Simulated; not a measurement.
# Cl4Bi2Ag2S2, PBE: a self-consistent calculation at fixed positions

Program: an electronic-structure code (development build), plane waves with its own PAW datasets. The cell is strained, with displaced atoms. It was generated, and needn't be a real material.

## Input

Lengths are in Å, energies in eV and positions fractional. Keys for the starting density, mixing and convergence are left out.

```yaml
crystal:
  lattice:
    - [3.983048, -0.012108, 0.00188]
    - [2.012428, -6.895689, 0.007056]
    - [-0.004177, 0.007872, -8.9456]
  atoms:
    - { symbol: Cl, position: [0.314228, 0.3069, 0.435873] }
    - { symbol: Cl, position: [0.663154, 0.678838, 0.930913] }
    - { symbol: Cl, position: [0.644678, 0.699542, 0.570525] }
    - { symbol: Cl, position: [0.371198, 0.29212, 0.084171] }
    - { symbol: Bi, position: [0.285609, 0.43296, 0.739219] }
    - { symbol: Bi, position: [0.697981, 0.600612, 0.25306] }
    - { symbol: Ag, position: [0.941024, 0.999666, 0.483389] }
    - { symbol: Ag, position: [0.010935, 0.045743, 0.007177] }
    - { symbol: S, position: [0.912425, 0.171678, 0.76159] }
    - { symbol: S, position: [0.040858, 0.865364, 0.231715] }
kpoints:
  mp_grid: { grid: [5, 3, 2], shift: [0.0, 0.0, 0.5] }
magnetization:
  spin_polarized: false
scf:
  occupations: { method: gaussian, width: 0.0721 }
  lower_state_search: "off"
hamiltonian:
  pseudopotentials: { kind: paw }
  xc: pbe
basis:
  ecutwfc: 420
```

## Result

- Free energy: -46101.9584 eV per cell, -4610.1958 eV per atom (its zero depends on the PAW datasets)
- Energy extrapolated to zero smearing: -46101.9584 eV per cell
- Valence electrons: 108
- k-points at the start of the run: 15
- Spin: not polarised

Electrons near each atom are the smooth valence density's integral over a sphere (radii in Å: Cl 1.28, Bi 1.40, Ag 1.40, S 1.32). The spheres may overlap, only waves up to 11 Å⁻¹ are summed, and the values aren't ionic charges.

| Atom | Electrons |
|---|---|
| Cl 1 | 6.16 |
| Cl 2 | 6.15 |
| Cl 3 | 6.17 |
| Cl 4 | 6.18 |
| Bi 5 | 12.53 |
| Bi 6 | 12.53 |
| Ag 7 | 17.92 |
| Ag 8 | 18.09 |
| S 9 | 5.33 |
| S 10 | 5.37 |

Long-wave Fourier components of the smooth valence density, as its integral over the cell times exp(-iG·r), in electrons:

| h k l | d, Å | Re | Im |
|---|---|---|---|
| 0 0 1 | 8.946 | -0.37 | -2.98 |
| 0 1 0 | 6.889 | 9.54 | -3.59 |
| 0 1 -1 | 5.463 | -9.08 | 0.32 |
| 0 1 1 | 5.454 | 10.5 | -9.28 |
| 0 0 2 | 4.473 | 14.1 | -0.35 |
| 1 1 0 | 3.833 | 17.9 | 0.12 |
| 1 0 0 | 3.820 | 19.3 | 4.99 |
| 0 1 -2 | 3.755 | 37.0 | -6.85 |
| 0 1 2 | 3.748 | 35.7 | -3.15 |
| 1 1 -1 | 3.525 | 9.38 | -9.29 |
| 1 1 1 | 3.521 | -5.83 | -10.4 |
| 1 0 -1 | 3.514 | -8.12 | -2.96 |
| 1 0 1 | 3.513 | 10.2 | -5.65 |
| 0 2 0 | 3.445 | 19.0 | -9.59 |

This state isn't known to be the ground state.
